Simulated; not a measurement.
# Sn2Rb4Au7, r2SCAN: a self-consistent calculation at fixed positions

Program: an electronic-structure code (development build), plane waves with its own PAW datasets. The cell is a slab in vacuum. It was generated, and needn't be a real material.

## Input

Lengths are in Å, energies in eV and positions fractional. Keys for the starting density, mixing and convergence are left out.

```yaml
crystal:
  lattice:
    - [10.194866, 0.0, 0.0]
    - [2.124002, -6.293888, 0.0]
    - [0.0, 0.0, 17.761993]
  atoms:
    - { symbol: Sn, position: [0.304862, 0.401654, 0.117093] }
    - { symbol: Sn, position: [0.569312, 0.271791, 0.148518] }
    - { symbol: Rb, position: [0.34331, 0.884612, 0.229014] }
    - { symbol: Rb, position: [0.565082, 0.772076, 0.030761] }
    - { symbol: Au, position: [0.886771, 0.62942, 0.294361] }
    - { symbol: Au, position: [0.702471, 0.917909, 0.218763] }
    - { symbol: Au, position: [0.697404, 0.481097, 0.229357] }
    - { symbol: Au, position: [0.734124, 0.180264, 0.03561] }
    - { symbol: Au, position: [0.220521, 0.716835, 0.034546] }
    - { symbol: Au, position: [0.149217, 0.474452, 0.226112] }
    - { symbol: Au, position: [0.228411, 0.144716, 0.036995] }
    - { symbol: Rb, position: [0.992788, 0.03662, 0.189284] }
    - { symbol: Rb, position: [0.927364, 0.603606, 0.07363] }
kpoints:
  mp_grid: { grid: [2, 3, 1], shift: [0.0, 0.5, 0.0] }
magnetization:
  spin_polarized: false
scf:
  occupations: { method: fermi_dirac }
  lower_state_search: "off"
hamiltonian:
  pseudopotentials: { kind: paw }
  xc: r2scan
basis:
  ecutwfc: 500
```

## Result

- Free energy: -117333.0022 eV per cell, -9025.6156 eV per atom (its zero depends on the PAW datasets)
- Energy extrapolated to zero smearing: -117332.9264 eV per cell
- Valence electrons: 197
- k-points at the start of the run: 4
- Spin: not polarised

Electrons near each atom are the smooth valence density's integral over a sphere (radii in Å: Sn 1.40, Rb 1.40, Au 1.40). The spheres may overlap, only waves up to 11 Å⁻¹ are summed, and the values aren't ionic charges.

| Atom | Electrons |
|---|---|
| Sn 1 | 12.66 |
| Sn 2 | 12.46 |
| Rb 3 | 7.45 |
| Rb 4 | 7.45 |
| Au 5 | 17.83 |
| Au 6 | 17.89 |
| Au 7 | 17.84 |
| Au 8 | 17.84 |
| Au 9 | 17.87 |
| Au 10 | 17.91 |
| Au 11 | 17.85 |
| Rb 12 | 7.46 |
| Rb 13 | 7.46 |

Long-wave Fourier components of the smooth valence density, as its integral over the cell times exp(-iG·r), in electrons:

| h k l | d, Å | Re | Im |
|---|---|---|---|
| 0 0 1 | 17.762 | 97.6 | -129 |
| 1 0 0 | 9.660 | 4.42 | 7.50 |
| 0 0 2 | 8.881 | -21.5 | -73.1 |
| 1 0 1 | 8.486 | 10.2 | -23.2 |
| 1 0 -1 | 8.486 | -27.6 | -11.6 |
| 1 0 2 | 6.538 | -19.2 | -20.9 |
| 1 0 -2 | 6.538 | 3.10 | -48.4 |
| 0 1 0 | 6.294 | -20.3 | -0.88 |
| 1 1 0 | 6.269 | -14.8 | 22.0 |
| 0 1 1 | 5.933 | 10.7 | 9.45 |
| 0 1 -1 | 5.933 | 1.62 | -40.8 |
| 0 0 3 | 5.921 | 8.31 | 9.27 |
| 1 1 1 | 5.912 | 31.0 | 35.1 |
| 1 1 -1 | 5.912 | -3.61 | -9.21 |

This state isn't known to be the ground state.
